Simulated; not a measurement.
# Si4Eu2Au4, r2SCAN +U: a self-consistent calculation at fixed positions

Program: an electronic-structure code (development build), plane waves with its own PAW datasets. The cell matches entry 1510397 of the Crystallography Open Database, at 0.985 times its volume per atom.

## Input

Lengths are in Å, energies in eV and positions fractional. Keys for the starting density, mixing and convergence are left out.

```yaml
crystal:
  lattice:
    - [0.0, 0.0, 10.071435]
    - [4.34020939, 0.0, 0.0]
    - [0.0, 4.34020939, 0.0]
  atoms:
    - { symbol: Si, position: [0.38, 0.0, 0.0] }
    - { symbol: Si, position: [0.88, 0.5, 0.5] }
    - { symbol: Si, position: [0.12, 0.5, 0.5] }
    - { symbol: Si, position: [0.62, 0.0, 0.0] }
    - { symbol: Eu, position: [0.0, 0.0, 0.0], spin: 7.0 }
    - { symbol: Eu, position: [0.5, 0.5, 0.5], spin: 7.0 }
    - { symbol: Au, position: [0.25, 0.0, 0.5] }
    - { symbol: Au, position: [0.75, 0.5, 0.0] }
    - { symbol: Au, position: [0.25, 0.5, 0.0] }
    - { symbol: Au, position: [0.75, 0.0, 0.5] }
kpoints:
  mp_grid: { grid: [2, 4, 4], shift: [0.5, 0.0, 0.0] }
magnetization:
  spin_polarized: true
scf:
  occupations: { method: cold, width: 0.1659 }
  lower_state_search: full
hamiltonian:
  pseudopotentials: { kind: paw }
  xc: r2scan
  hubbard:
    projectors: all-electron-ortho-atomic
    sites: [{ species: Eu, l: f, u_eff: 3.03 }]
basis:
  ecutwfc: 500
```

## Result

- Free energy: -72775.9613 eV per cell, -7277.5961 eV per atom (its zero depends on the PAW datasets)
- Energy extrapolated to zero smearing: -72775.9674 eV per cell
- Valence electrons: 126
- k-points at the start of the run: 16 (the crystal's symmetry wasn't imposed)
- Spin: collinear
- Total spin moment of the cell: about 0.0 μB

Electrons near each atom are the smooth valence density's integral over a sphere (radii in Å: Si 1.40, Eu 1.40, Au 1.40). The spheres may overlap, only waves up to 11 Å⁻¹ are summed, and the values aren't ionic charges. The spin moments are the program's own, from other spheres that don't overlap.

| Atom | Electrons | Spin moment, μB |
|---|---|---|
| Si 1 | 3.56 | -0.01 |
| Si 2 | 3.56 | 0.01 |
| Si 3 | 3.56 | 0.01 |
| Si 4 | 3.56 | -0.01 |
| Eu 5 | 14.87 | -6.89 |
| Eu 6 | 14.87 | 6.89 |
| Au 7 | 18.09 | 0.00 |
| Au 8 | 18.09 | 0.00 |
| Au 9 | 18.09 | 0.00 |
| Au 10 | 18.09 | 0.00 |

Long-wave Fourier components of the smooth valence density, as its integral over the cell times exp(-iG·r), in electrons:

| h k l | d, Å | Re | Im |
|---|---|---|---|
| 2 0 0 | 5.036 | -35.6 | 0.00 |
| 1 0 1 | 3.986 | 18.3 | 0.00 |
| 1 0 -1 | 3.986 | 18.3 | 0.00 |
| 1 1 0 | 3.986 | 18.3 | 0.00 |
| 1 -1 0 | 3.986 | 18.3 | 0.00 |
| 0 1 1 | 3.069 | -23.5 | 0.00 |
| 0 1 -1 | 3.069 | -23.5 | 0.00 |
| 3 0 1 | 2.655 | 19.0 | 0.00 |
| 3 0 -1 | 2.655 | 19.0 | 0.00 |
| 3 1 0 | 2.655 | 19.0 | 0.00 |
| 3 -1 0 | 2.655 | 19.0 | 0.00 |
| 2 1 1 | 2.621 | 58.3 | 0.00 |
| 2 1 -1 | 2.621 | 58.3 | 0.00 |
| 2 -1 1 | 2.621 | 58.3 | 0.00 |

This state isn't known to be the ground state.
